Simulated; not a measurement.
# F6ZrCs2Na, r2SCAN: a self-consistent calculation at fixed positions

Program: an electronic-structure code (development build), plane waves with its own PAW datasets. The cell is a known structure type with other elements put in, then strained and with its atoms displaced. It was generated, and needn't be a real material.

## Input

Lengths are in Å, energies in eV and positions fractional. Keys for the starting density, mixing and convergence are left out.

```yaml
crystal:
  lattice:
    - [-0.012614, 4.386088, 4.389265]
    - [4.385859, -0.024452, 4.401102]
    - [4.375281, 4.387348, -0.013874]
  atoms:
    - { symbol: F, position: [0.74666, 0.254842, 0.245738] }
    - { symbol: F, position: [0.25126, 0.736442, 0.244507] }
    - { symbol: F, position: [0.24965, 0.76282, 0.754989] }
    - { symbol: F, position: [0.755432, 0.254145, 0.743902] }
    - { symbol: F, position: [0.247036, 0.230696, 0.764898] }
    - { symbol: F, position: [0.731601, 0.740495, 0.270881] }
    - { symbol: Zr, position: [0.004318, 0.999002, 0.998169] }
    - { symbol: Cs, position: [0.249493, 0.264442, 0.236596] }
    - { symbol: Cs, position: [0.750257, 0.748446, 0.754749] }
    - { symbol: Na, position: [0.500571, 0.488295, 0.503226] }
kpoints:
  mp_grid: { grid: [4, 4, 4], shift: [0.5, 0.5, 0.0] }
magnetization:
  spin_polarized: false
scf:
  occupations: { method: fermi_dirac, width: 0.0143 }
  lower_state_search: "off"
hamiltonian:
  pseudopotentials: { kind: paw }
  xc: r2scan
basis:
  ecutwfc: 500
```

## Result

- Free energy: -21928.7298 eV per cell, -2192.8730 eV per atom (its zero depends on the PAW datasets)
- Energy extrapolated to zero smearing: -21928.7217 eV per cell
- Valence electrons: 81
- k-points at the start of the run: 32
- Spin: not polarised

Electrons near each atom are the smooth valence density's integral over a sphere (radii in Å: F 0.96, Zr 1.40, Cs 1.40, Na 1.40). The spheres may overlap, only waves up to 11 Å⁻¹ are summed, and the values aren't ionic charges.

| Atom | Electrons |
|---|---|
| F 1 | 6.74 |
| F 2 | 6.74 |
| F 3 | 6.75 |
| F 4 | 6.74 |
| F 5 | 6.76 |
| F 6 | 6.72 |
| Zr 7 | 10.05 |
| Cs 8 | 6.72 |
| Cs 9 | 6.72 |
| Na 10 | 8.61 |

Long-wave Fourier components of the smooth valence density, as its integral over the cell times exp(-iG·r), in electrons:

| h k l | d, Å | Re | Im |
|---|---|---|---|
| 0 1 0 | 5.094 | 0.40 | -0.47 |
| 0 0 1 | 5.078 | 1.74 | 0.25 |
| 1 0 0 | 5.076 | 0.40 | -0.18 |
| 1 1 1 | 5.056 | 2.54 | -0.43 |
| 1 1 0 | 4.402 | 18.1 | -1.71 |
| 1 0 1 | 4.399 | 18.0 | -1.25 |
| 0 1 1 | 4.387 | 18.1 | 1.99 |
| 0 1 -1 | 3.121 | 8.22 | -2.65 |
| 1 -1 0 | 3.114 | 8.10 | -0.93 |
| 1 0 -1 | 3.108 | 8.28 | -3.15 |
| 1 2 1 | 3.107 | 7.96 | 0.93 |
| 2 1 1 | 3.103 | 7.96 | -1.93 |
| 1 1 2 | 3.098 | 7.98 | -0.82 |
| 1 -1 1 | 2.660 | 0.27 | 0.44 |

This state isn't known to be the ground state.
